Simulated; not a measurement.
# CrF6Mg, r2SCAN: a self-consistent calculation at fixed positions

Program: an electronic-structure code (development build), plane waves with its own PAW datasets. The cell is strained, with displaced atoms. It was generated, and needn't be a real material.

## Input

Lengths are in Å, energies in eV and positions fractional. Keys for the starting density, mixing and convergence are left out.

```yaml
crystal:
  lattice:
    - [5.068931, 0.113912, -0.072352]
    - [-2.435814, 4.226414, 0.071453]
    - [-0.128029, -2.820523, 4.199306]
  atoms:
    - { symbol: Cr, position: [0.00175, 0.000595, 0.999911] }
    - { symbol: F, position: [0.236198, 0.894916, 0.760309] }
    - { symbol: F, position: [0.856092, 0.105918, 0.764035] }
    - { symbol: F, position: [0.651485, 0.515734, 0.757594] }
    - { symbol: F, position: [0.751351, 0.10583, 0.238352] }
    - { symbol: F, position: [0.140242, 0.88737, 0.246967] }
    - { symbol: F, position: [0.336436, 0.48155, 0.236346] }
    - { symbol: Mg, position: [0.503721, 0.001286, 0.500879] }
kpoints:
  mp_grid: { grid: [4, 5, 4], shift: [0.5, 0.5, 0.0] }
magnetization:
  spin_polarized: true
scf:
  occupations: { method: fermi_dirac, width: 0.0111 }
hamiltonian:
  pseudopotentials: { kind: paw }
  xc: r2scan
basis:
  ecutwfc: 500
```

## Result

- Free energy: -10175.2931 eV per cell, -1271.9116 eV per atom (its zero depends on the PAW datasets)
- Energy extrapolated to zero smearing: -10175.2931 eV per cell
- Valence electrons: 66
- k-points at the start of the run: 40
- Spin: collinear
- Total spin moment of the cell: about 2.0 μB

Electrons near each atom are the smooth valence density's integral over a sphere (radii in Å: Cr 1.40, F 0.96, Mg 1.40). The spheres may overlap, only waves up to 11 Å⁻¹ are summed, and the values aren't ionic charges. The spin moments are the program's own, from other spheres that don't overlap.

| Atom | Electrons | Spin moment, μB |
|---|---|---|
| Cr 1 | 15.37 | 1.57 |
| F 2 | 6.78 | 0.02 |
| F 3 | 6.82 | 0.01 |
| F 4 | 6.79 | 0.01 |
| F 5 | 6.77 | 0.01 |
| F 6 | 6.80 | 0.00 |
| F 7 | 6.80 | 0.01 |
| Mg 8 | 10.46 | 0.00 |

Long-wave Fourier components of the smooth valence density, as its integral over the cell times exp(-iG·r), in electrons:

| h k l | d, Å | Re | Im |
|---|---|---|---|
| 0 0 1 | 4.221 | 5.16 | 0.02 |
| 1 0 0 | 4.175 | 4.31 | -0.06 |
| 1 -1 0 | 4.091 | 3.31 | -0.03 |
| 0 1 -1 | 4.033 | 4.17 | -0.46 |
| 1 0 -1 | 3.669 | 25.0 | -0.04 |
| 0 1 0 | 3.575 | 24.2 | -0.03 |
| 1 -1 1 | 3.488 | 24.2 | 1.20 |
| 1 -1 -1 | 2.586 | 8.99 | -0.29 |
| 1 0 1 | 2.559 | 8.61 | -0.17 |
| 1 1 -1 | 2.536 | 1.64 | -0.59 |
| 2 -1 0 | 2.532 | 1.46 | -0.90 |
| 0 1 -2 | 2.524 | 9.42 | -0.99 |
| 1 -2 1 | 2.438 | 1.57 | 0.23 |
| 1 0 -2 | 2.217 | 0.49 | -0.46 |

This state isn't known to be the ground state.
